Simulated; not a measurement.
# PtMo, r2SCAN: a self-consistent calculation at fixed positions

Program: an electronic-structure code (development build), plane waves with its own PAW datasets. The cell is a known structure type with other elements put in, at an estimated volume. It was generated, and needn't be a real material.

## Input

Lengths are in Å, energies in eV and positions fractional. Keys for the starting density, mixing and convergence are left out.

```yaml
crystal:
  lattice:
    - [0.0, 2.82419011, 2.82419011]
    - [2.82419011, 0.0, 2.82419011]
    - [2.82419011, 2.82419011, 0.0]
  atoms:
    - { symbol: Pt, position: [0.0, 0.0, 0.0] }
    - { symbol: Mo, position: [0.5, 0.5, 0.5] }
kpoints:
  mp_grid: { grid: [6, 6, 6], shift: [0.0, 0.0, 0.0] }
magnetization:
  spin_polarized: false
scf:
  occupations: { method: cold, width: 0.0403 }
  lower_state_search: "off"
hamiltonian:
  pseudopotentials: { kind: paw }
  xc: r2scan
basis:
  ecutwfc: 500
```

## Result

- Free energy: -17501.8083 eV per cell, -8750.9042 eV per atom (its zero depends on the PAW datasets)
- Energy extrapolated to zero smearing: -17501.8075 eV per cell
- Valence electrons: 32
- k-points at the start of the run: 16
- Spin: not polarised

Electrons near each atom are the smooth valence density's integral over a sphere (radii in Å: Pt 1.40, Mo 1.40). The spheres may overlap, only waves up to 11 Å⁻¹ are summed, and the values aren't ionic charges.

| Atom | Electrons |
|---|---|
| Pt 1 | 16.90 |
| Mo 2 | 12.10 |

Long-wave Fourier components of the smooth valence density, as its integral over the cell times exp(-iG·r), in electrons:

| h k l | d, Å | Re | Im |
|---|---|---|---|
| 0 0 1 | 3.261 | 3.48 | 0.00 |
| 0 1 0 | 3.261 | 3.48 | 0.00 |
| 1 0 0 | 3.261 | 3.48 | 0.00 |
| 1 1 1 | 3.261 | 3.48 | 0.00 |
| 0 1 1 | 2.824 | 17.2 | 0.00 |
| 1 0 1 | 2.824 | 17.2 | 0.00 |
| 1 1 0 | 2.824 | 17.2 | 0.00 |
| 0 1 -1 | 1.997 | 10.7 | 0.00 |
| 1 0 -1 | 1.997 | 10.7 | 0.00 |
| 1 1 2 | 1.997 | 10.7 | 0.00 |
| 1 2 1 | 1.997 | 10.7 | 0.00 |
| 1 -1 0 | 1.997 | 10.7 | 0.00 |
| 2 1 1 | 1.997 | 10.7 | 0.00 |
| 0 1 2 | 1.703 | 1.41 | 0.00 |

This state isn't known to be the ground state.
